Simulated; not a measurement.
# K2NaF6Mo, PBE: a self-consistent calculation at fixed positions

Program: an electronic-structure code (development build), plane waves with its own PAW datasets. The cell is a slab in vacuum. It was generated, and needn't be a real material.

## Input

Lengths are in Å, energies in eV and positions fractional. Keys for the starting density, mixing and convergence are left out.

```yaml
crystal:
  lattice:
    - [5.960311, 0.0, 0.0]
    - [-0.004194, 5.957266, 0.0]
    - [0.0, 0.0, 13.488531]
  atoms:
    - { symbol: K, position: [0.108507, 0.381667, 0.080677] }
    - { symbol: K, position: [0.607762, 0.891518, 0.078141] }
    - { symbol: Na, position: [0.088911, 0.870803, 0.23087] }
    - { symbol: F, position: [0.82394, 0.632237, 0.232927] }
    - { symbol: F, position: [0.353829, 0.618725, 0.233705] }
    - { symbol: F, position: [0.338053, 0.117844, 0.235041] }
    - { symbol: F, position: [0.812271, 0.148085, 0.238451] }
    - { symbol: F, position: [0.115377, 0.879703, 0.073126] }
    - { symbol: F, position: [0.617787, 0.396831, 0.087185] }
    - { symbol: Mo, position: [0.596336, 0.371633, 0.23259] }
kpoints:
  mp_grid: { grid: [3, 3, 1], shift: [0.5, 0.0, 0.0] }
magnetization:
  spin_polarized: true
scf:
  occupations: { method: gaussian, width: 0.0413 }
hamiltonian:
  pseudopotentials: { kind: paw }
  xc: pbe
basis:
  ecutwfc: 420
```

## Result

- Free energy: -14375.0729 eV per cell, -1437.5073 eV per atom (its zero depends on the PAW datasets)
- Energy extrapolated to zero smearing: -14375.0729 eV per cell
- Valence electrons: 83
- k-points at the start of the run: 5
- Spin: collinear
- Total spin moment of the cell: about 3.0 μB

Electrons near each atom are the smooth valence density's integral over a sphere (radii in Å: K 1.40, Na 1.40, F 0.96, Mo 1.40). The spheres may overlap, only waves up to 11 Å⁻¹ are summed, and the values aren't ionic charges. The spin moments are the program's own, from other spheres that don't overlap.

| Atom | Electrons | Spin moment, μB |
|---|---|---|
| K 1 | 7.79 | 0.00 |
| K 2 | 7.79 | 0.00 |
| Na 3 | 8.63 | 0.00 |
| F 4 | 6.71 | 0.05 |
| F 5 | 6.71 | 0.06 |
| F 6 | 6.69 | 0.04 |
| F 7 | 6.78 | 0.10 |
| F 8 | 6.66 | 0.00 |
| F 9 | 6.71 | 0.04 |
| Mo 10 | 12.93 | 1.36 |

Long-wave Fourier components of the smooth valence density, as the integral over the cell of the density times exp(-iG·r), in electrons:

| h k l | d, Å | Re | Im |
|---|---|---|---|
| 0 0 1 | 13.489 | 32.4 | -64.9 |
| 0 0 2 | 6.744 | -30.9 | -34.2 |
| 1 0 0 | 5.960 | -4.48 | 3.24 |
| 0 1 0 | 5.957 | -2.94 | -2.41 |
| 1 0 1 | 5.452 | 3.34 | 4.69 |
| 1 0 -1 | 5.452 | -3.57 | -4.72 |
| 0 1 1 | 5.449 | -3.08 | 3.74 |
| 0 1 -1 | 5.449 | 2.69 | -2.76 |
| 0 0 3 | 4.496 | -11.4 | 15.4 |
| 1 0 2 | 4.466 | 5.22 | -2.35 |
| 1 0 -2 | 4.466 | 3.91 | -4.44 |
| 0 1 2 | 4.465 | 2.89 | 4.56 |
| 0 1 -2 | 4.465 | 3.33 | 1.82 |
| 1 -1 0 | 4.215 | 2.11 | -17.4 |

This state isn't known to be the ground state.
